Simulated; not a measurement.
# Au7Sn2Rb4, a composed functional: a self-consistent calculation at fixed positions

Program: an electronic-structure code (development build), plane waves with its own PAW datasets. The cell is a known structure type with other elements put in, at an estimated volume, with no exact symmetry. It was generated, and needn't be a real material.

## Input

Lengths are in Å, energies in eV and positions fractional. Keys for the starting density, mixing and convergence are left out.

```yaml
crystal:
  lattice:
    - [6.76334874, -0.00277318, -0.0821383]
    - [-3.38407551, 5.7944293, 0.08552477]
    - [-3.49942066, 2.0054841, 9.56728431]
  atoms:
    - { symbol: Au, position: [0.766596, 0.184257, 0.764729] }
    - { symbol: Au, position: [0.790203, 0.821879, 0.740318] }
    - { symbol: Au, position: [0.227659, 0.260078, 0.775903] }
    - { symbol: Au, position: [0.188477, 0.749101, 0.246416] }
    - { symbol: Au, position: [0.821738, 0.817714, 0.202855] }
    - { symbol: Au, position: [0.209458, 0.200628, 0.246691] }
    - { symbol: Au, position: [0.989543, 0.98993, 0.992762] }
    - { symbol: Sn, position: [0.462069, 0.573093, 0.334177] }
    - { symbol: Sn, position: [0.551606, 0.442427, 0.629552] }
    - { symbol: Rb, position: [0.202035, 0.861232, 0.53925] }
    - { symbol: Rb, position: [0.858746, 0.196937, 0.429597] }
    - { symbol: Rb, position: [0.277184, 0.623845, 0.951158] }
    - { symbol: Rb, position: [0.661873, 0.325842, 0.06441] }
kpoints:
  mp_grid: { grid: [3, 3, 2], shift: [0.5, 0.5, 0.5] }
magnetization:
  spin_polarized: false
scf:
  occupations: { method: methfessel_paxton, width: 0.0312 }
  lower_state_search: "off"
hamiltonian:
  pseudopotentials: { kind: paw }
  xc: { exchange: { rpw86: 0.42, slater: 0.58 }, correlation: pbe }
basis:
  ecutwfc: 420
```

## Result

- Free energy: -115414.7642 eV per cell, -8878.0588 eV per atom (its zero depends on the PAW datasets)
- Energy extrapolated to zero smearing: -115414.7640 eV per cell
- Valence electrons: 197
- k-points at the start of the run: 9
- Spin: not polarised

Electrons near each atom are the smooth valence density's integral over a sphere (radii in Å: Au 1.40, Sn 1.40, Rb 1.40). The spheres may overlap, only waves up to 11 Å⁻¹ are summed, and the values aren't ionic charges.

| Atom | Electrons |
|---|---|
| Au 1 | 17.93 |
| Au 2 | 17.85 |
| Au 3 | 17.82 |
| Au 4 | 17.96 |
| Au 5 | 18.04 |
| Au 6 | 17.95 |
| Au 7 | 17.96 |
| Sn 8 | 12.57 |
| Sn 9 | 12.43 |
| Rb 10 | 7.46 |
| Rb 11 | 7.45 |
| Rb 12 | 7.45 |
| Rb 13 | 7.45 |

Long-wave Fourier components of the smooth valence density, as its integral over the cell times exp(-iG·r), in electrons:

| h k l | d, Å | Re | Im |
|---|---|---|---|
| 0 0 1 | 9.508 | 11.9 | -2.73 |
| 1 -1 -1 | 5.755 | 20.9 | 1.13 |
| 1 0 0 | 5.705 | 21.1 | -0.51 |
| 0 1 0 | 5.660 | 17.9 | -1.33 |
| 1 0 -1 | 5.429 | 51.5 | 8.73 |
| 0 1 1 | 5.396 | 47.9 | 3.46 |
| 1 -1 0 | 5.352 | 54.5 | 7.14 |
| 0 0 2 | 4.754 | -60.9 | -3.09 |
| 1 -1 -2 | 4.584 | -0.57 | -1.86 |
| 1 0 1 | 4.488 | -7.44 | -4.62 |
| 0 1 -1 | 4.463 | -12.4 | -2.35 |
| 1 0 -2 | 4.108 | -16.4 | -1.65 |
| 0 1 2 | 4.096 | 7.14 | -0.05 |
| 1 -1 1 | 4.024 | 0.38 | 3.19 |

This state isn't known to be the ground state.
